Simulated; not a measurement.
# Fe2Sb2Se2O2, r2SCAN: a self-consistent calculation at fixed positions

Program: an electronic-structure code (development build), plane waves with its own PAW datasets. The cell is a known structure type with other elements put in, at an estimated volume. It was generated, and needn't be a real material.

## Input

Lengths are in Å, energies in eV and positions fractional. Keys for the starting density, mixing and convergence are left out.

```yaml
crystal:
  lattice:
    - [1.961156, 3.396821, 0.0]
    - [-1.961156, 3.396821, 0.0]
    - [0.0, 0.0, 11.864472]
  atoms:
    - { symbol: Fe, position: [0.0, 0.0, 0.44016] }
    - { symbol: Fe, position: [0.0, 0.0, 0.94016] }
    - { symbol: Sb, position: [0.33333, 0.33334, 0.70707] }
    - { symbol: Sb, position: [0.66667, 0.66666, 0.20707] }
    - { symbol: Se, position: [0.66667, 0.66666, 0.52821] }
    - { symbol: Se, position: [0.33333, 0.33334, 0.02821] }
    - { symbol: O, position: [0.0, 0.0, 0.2756] }
    - { symbol: O, position: [0.0, 0.0, 0.7756] }
kpoints:
  mp_grid: { grid: [5, 5, 2], shift: [0.0, 0.0, 0.5] }
magnetization:
  spin_polarized: false
scf:
  occupations: { method: fermi_dirac }
  lower_state_search: "off"
hamiltonian:
  pseudopotentials: { kind: paw }
  xc: r2scan
basis:
  ecutwfc: 500
```

## Result

- Free energy: -34056.9854 eV per cell, -4257.1232 eV per atom (its zero depends on the PAW datasets)
- Energy extrapolated to zero smearing: -34056.8253 eV per cell
- Valence electrons: 106
- k-points at the start of the run: 5
- Spin: not polarised

Electrons near each atom are the smooth valence density's integral over a sphere (radii in Å: Fe 1.40, Sb 1.40, Se 1.40, O 0.95). The spheres may overlap, only waves up to 11 Å⁻¹ are summed, and the values aren't ionic charges.

| Atom | Electrons |
|---|---|
| Fe 1 | 15.56 |
| Fe 2 | 15.56 |
| Sb 3 | 12.76 |
| Sb 4 | 12.76 |
| Se 5 | 15.07 |
| Se 6 | 15.07 |
| O 7 | 5.59 |
| O 8 | 5.59 |

Long-wave Fourier components of the smooth valence density, as its integral over the cell times exp(-iG·r), in electrons:

| h k l | d, Å | Re | Im |
|---|---|---|---|
| 0 0 2 | 5.932 | 15.8 | 0.40 |
| 0 1 0 | 3.397 | 12.5 | 0.00 |
| 1 0 0 | 3.397 | 12.5 | 0.00 |
| 1 1 0 | 3.397 | 12.5 | 0.00 |
| 0 1 1 | 3.266 | 12.2 | -15.2 |
| 0 1 -1 | 3.266 | -12.2 | -15.2 |
| 1 0 1 | 3.266 | 12.2 | -15.2 |
| 1 0 -1 | 3.266 | -12.2 | -15.2 |
| 1 1 1 | 3.266 | -12.2 | 15.2 |
| 1 1 -1 | 3.266 | 12.2 | 15.2 |
| 0 0 4 | 2.966 | 33.2 | 18.6 |
| 1 1 2 | 2.948 | 5.50 | 26.4 |
| 1 1 -2 | 2.948 | 5.50 | -26.4 |
| 0 1 2 | 2.948 | 5.50 | 26.4 |

This state isn't known to be the ground state.
